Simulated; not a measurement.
# Fe2C2O6, PBE +U: a self-consistent calculation at fixed positions

Program: an electronic-structure code (development build), plane waves with its own PAW datasets. The cell matches entry 9014944 of the Crystallography Open Database, at 0.963 times its volume per atom.

## Input

Lengths are in Å, energies in eV and positions fractional. Keys for the starting density, mixing and convergence are left out.

```yaml
crystal:
  lattice:
    - [2.22847783, 1.28661271, 4.39047653]
    - [-2.22847783, 1.28661271, 4.39047653]
    - [0.0, -2.57322543, 4.39047653]
  atoms:
    - { symbol: Fe, position: [0.0, 0.0, 0.0], spin: 4.0 }
    - { symbol: Fe, position: [0.5, 0.5, 0.5], spin: 4.0 }
    - { symbol: C, position: [0.25, 0.25, 0.25] }
    - { symbol: C, position: [0.75, 0.75, 0.75] }
    - { symbol: O, position: [0.528, 0.972, 0.25] }
    - { symbol: O, position: [0.25, 0.528, 0.972] }
    - { symbol: O, position: [0.972, 0.25, 0.528] }
    - { symbol: O, position: [0.472, 0.028, 0.75] }
    - { symbol: O, position: [0.75, 0.472, 0.028] }
    - { symbol: O, position: [0.028, 0.75, 0.472] }
kpoints:
  mp_grid: { grid: [5, 5, 5], shift: [0.5, 0.5, 0.5] }
magnetization:
  spin_polarized: true
scf:
  occupations: { method: fermi_dirac, width: 0.1282 }
  lower_state_search: full
hamiltonian:
  pseudopotentials: { kind: paw }
  xc: pbe
  hubbard:
    projectors: all-electron-ortho-atomic
    sites:
      - { species: Fe, l: d, u_eff: 4.14 }
      - { species: O, l: p, u_eff: 2.57 }
basis:
  ecutwfc: 420
```

## Result

- Free energy: -12852.7995 eV per cell, -1285.2799 eV per atom (its zero depends on the PAW datasets)
- Energy extrapolated to zero smearing: -12852.7995 eV per cell
- Valence electrons: 76
- k-points at the start of the run: 63 (the crystal's symmetry wasn't imposed)
- Spin: collinear
- Total spin moment of the cell: about 0.0 μB

Electrons near each atom are the smooth valence density's integral over a sphere (radii in Å: Fe 1.40, C 1.06, O 0.95). The spheres may overlap, only waves up to 11 Å⁻¹ are summed, and the values aren't ionic charges. The spin moments are the program's own, from other spheres that don't overlap.

| Atom | Electrons | Spin moment, μB |
|---|---|---|
| Fe 1 | 16.40 | -3.31 |
| Fe 2 | 16.40 | 3.31 |
| C 3 | 6.58 | 0.00 |
| C 4 | 6.58 | 0.00 |
| O 5 | 6.19 | 0.00 |
| O 6 | 6.19 | 0.00 |
| O 7 | 6.19 | 0.00 |
| O 8 | 6.19 | 0.00 |
| O 9 | 6.19 | 0.00 |
| O 10 | 6.19 | 0.00 |

Long-wave Fourier components of the smooth valence density, as its integral over the cell times exp(-iG·r), in electrons:

| h k l | d, Å | Re | Im |
|---|---|---|---|
| 0 0 1 | 3.704 | -0.04 | 0.00 |
| 0 1 0 | 3.704 | 0.04 | 0.00 |
| 1 1 0 | 3.330 | 13.3 | 0.00 |
| 0 1 1 | 3.330 | 13.2 | 0.00 |
| 1 0 1 | 3.330 | 13.3 | 0.00 |
| 1 1 2 | 2.505 | 28.7 | 0.00 |
| 1 2 1 | 2.505 | 28.7 | 0.00 |
| 2 1 1 | 2.505 | 28.7 | 0.00 |
| 0 1 -1 | 2.228 | 12.2 | 0.00 |
| 1 0 -1 | 2.228 | 12.1 | 0.00 |
| 1 -1 0 | 2.228 | 12.1 | 0.00 |
| 2 2 2 | 2.195 | -4.96 | 0.00 |
| 2 2 1 | 2.176 | 0.20 | 0.00 |
| 2 1 2 | 2.176 | -0.20 | 0.00 |

This state isn't known to be the ground state.
